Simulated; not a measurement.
# LaH2, a composed functional: a self-consistent calculation at fixed positions

Program: an electronic-structure code (development build), plane waves with its own PAW datasets. The cell is a known structure type with other elements put in, at an estimated volume. It was generated, and needn't be a real material.

## Input

Lengths are in Å, energies in eV and positions fractional. Keys for the starting density, mixing and convergence are left out.

```yaml
crystal:
  lattice:
    - [0.0, 2.867387, 2.867387]
    - [2.867387, 0.0, 2.867387]
    - [2.867387, 2.867387, 0.0]
  atoms:
    - { symbol: La, position: [0.0, 0.0, 0.0] }
    - { symbol: H, position: [0.25, 0.25, 0.25] }
    - { symbol: H, position: [0.75, 0.75, 0.75] }
kpoints:
  mp_grid: { grid: [3, 3, 3], shift: [0, 0, 0] }
magnetization:
  spin_polarized: false
scf:
  occupations: { method: fermi_dirac }
hamiltonian:
  pseudopotentials: { kind: paw }
  xc: { exchange: pbe, correlation: pbe, exx: { coeff: 0.153 } }
basis:
  ecutwfc: 420
```

## Result

The hybrid ran on the mesh above. Its free energy and density were then corrected to a 5×5×5 mesh, by adding the change that a PBE run showed between the two meshes.

- Free energy: -6285.8873 eV per cell, -2095.2958 eV per atom (its zero depends on the PAW datasets)
- Valence electrons: 13
- k-points at the start of the run: 4
- Spin: not polarised

Electrons near each atom are the smooth valence density's integral over a sphere (radii in Å: La 1.40, H 0.66). The spheres may overlap, only waves up to 11 Å⁻¹ are summed, and the values aren't ionic charges.

| Atom | Electrons |
|---|---|
| La 1 | 8.11 |
| H 2 | 0.66 |
| H 3 | 0.66 |

Long-wave Fourier components of the smooth valence density, as its integral over the cell times exp(-iG·r), in electrons:

| h k l | d, Å | Re | Im |
|---|---|---|---|
| 0 0 1 | 3.311 | 4.59 | 0.00 |
| 0 1 0 | 3.311 | 4.59 | 0.00 |
| 1 0 0 | 3.311 | 4.59 | 0.00 |
| 1 1 1 | 3.311 | 4.59 | 0.00 |
| 0 1 1 | 2.867 | 2.21 | 0.00 |
| 1 0 1 | 2.867 | 2.21 | 0.00 |
| 1 1 0 | 2.867 | 2.21 | 0.00 |
| 0 1 -1 | 2.027 | 2.51 | 0.00 |
| 1 0 -1 | 2.027 | 2.51 | 0.00 |
| 1 1 2 | 2.027 | 2.51 | 0.00 |
| 1 2 1 | 2.027 | 2.51 | 0.00 |
| 1 -1 0 | 2.027 | 2.51 | 0.00 |
| 2 1 1 | 2.027 | 2.51 | 0.00 |
| 0 1 2 | 1.729 | 0.68 | 0.00 |

This state isn't known to be the ground state.
